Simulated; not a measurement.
# TiNa4Sn2, r2SCAN with spin-orbit coupling: a self-consistent calculation at fixed positions

Program: an electronic-structure code (development build), plane waves with its own PAW datasets. The cell is a known structure type with other elements put in, at an estimated volume. It was generated, and needn't be a real material.

## Input

Lengths are in Å, energies in eV and positions fractional. Keys for the starting density, mixing and convergence are left out.

```yaml
crystal:
  lattice:
    - [2.873374, 4.97683, 0.0]
    - [-2.873374, 4.97683, 0.0]
    - [-2.873374, 1.65894, 9.098768]
  atoms:
    - { symbol: Ti, position: [0.0, 0.0, 0.0] }
    - { symbol: Na, position: [0.3921, 0.2158, 0.1763] }
    - { symbol: Na, position: [0.6079, 0.7842, 0.8237] }
    - { symbol: Sn, position: [0.0884, 0.8232, 0.2652] }
    - { symbol: Sn, position: [0.9116, 0.1768, 0.7348] }
    - { symbol: Na, position: [0.208, 0.584, 0.624] }
    - { symbol: Na, position: [0.792, 0.416, 0.376] }
kpoints:
  mp_grid: { grid: [4, 4, 2], shift: [0.0, 0.0, 0.0] }
magnetization:
  noncollinear: true
  spin_orbit: true
scf:
  occupations: { method: gaussian, width: 0.2028 }
hamiltonian:
  pseudopotentials: { kind: paw_fr }
  xc: r2scan
basis:
  ecutwfc: 500
```

## Result

- Free energy: -20512.3766 eV per cell, -2930.3395 eV per atom (its zero depends on the PAW datasets)
- Energy extrapolated to zero smearing: -20512.3173 eV per cell
- Valence electrons: 76
- k-points at the start of the run: 14
- Spin: spinor wavefunctions, with every site's spin moment under 0.01 μB

Electrons near each atom are the smooth valence density's integral over a sphere (radii in Å: Ti 1.40, Na 1.40, Sn 1.40). The spheres may overlap, only waves up to 11 Å⁻¹ are summed, and the values aren't ionic charges.

| Atom | Electrons |
|---|---|
| Ti 1 | 10.79 |
| Na 2 | 8.19 |
| Na 3 | 8.19 |
| Sn 4 | 12.37 |
| Sn 5 | 12.37 |
| Na 6 | 8.17 |
| Na 7 | 8.17 |

Long-wave Fourier components of the smooth valence density, as its integral over the cell times exp(-iG·r), in electrons:

| h k l | d, Å | Re | Im |
|---|---|---|---|
| 0 0 1 | 9.099 | 4.21 | 0.00 |
| 0 1 1 | 4.896 | 20.7 | 0.00 |
| 1 1 0 | 4.896 | 20.7 | 0.00 |
| 1 0 0 | 4.896 | 20.7 | 0.00 |
| 0 1 0 | 4.676 | 9.21 | 0.00 |
| 1 1 1 | 4.676 | 9.19 | 0.00 |
| 1 0 -1 | 4.676 | 9.19 | 0.00 |
| 0 0 2 | 4.549 | -21.1 | 0.00 |
| 0 1 2 | 4.021 | -9.70 | 0.00 |
| 1 1 -1 | 4.021 | -9.70 | 0.00 |
| 1 0 1 | 4.021 | -9.70 | 0.00 |
| 0 1 -1 | 3.678 | 18.0 | 0.00 |
| 1 0 -2 | 3.678 | 18.0 | 0.00 |
| 1 1 2 | 3.678 | 18.0 | 0.00 |

A later search on this cell and these settings reached a state 43 meV per atom lower, so the state above isn't the ground state.
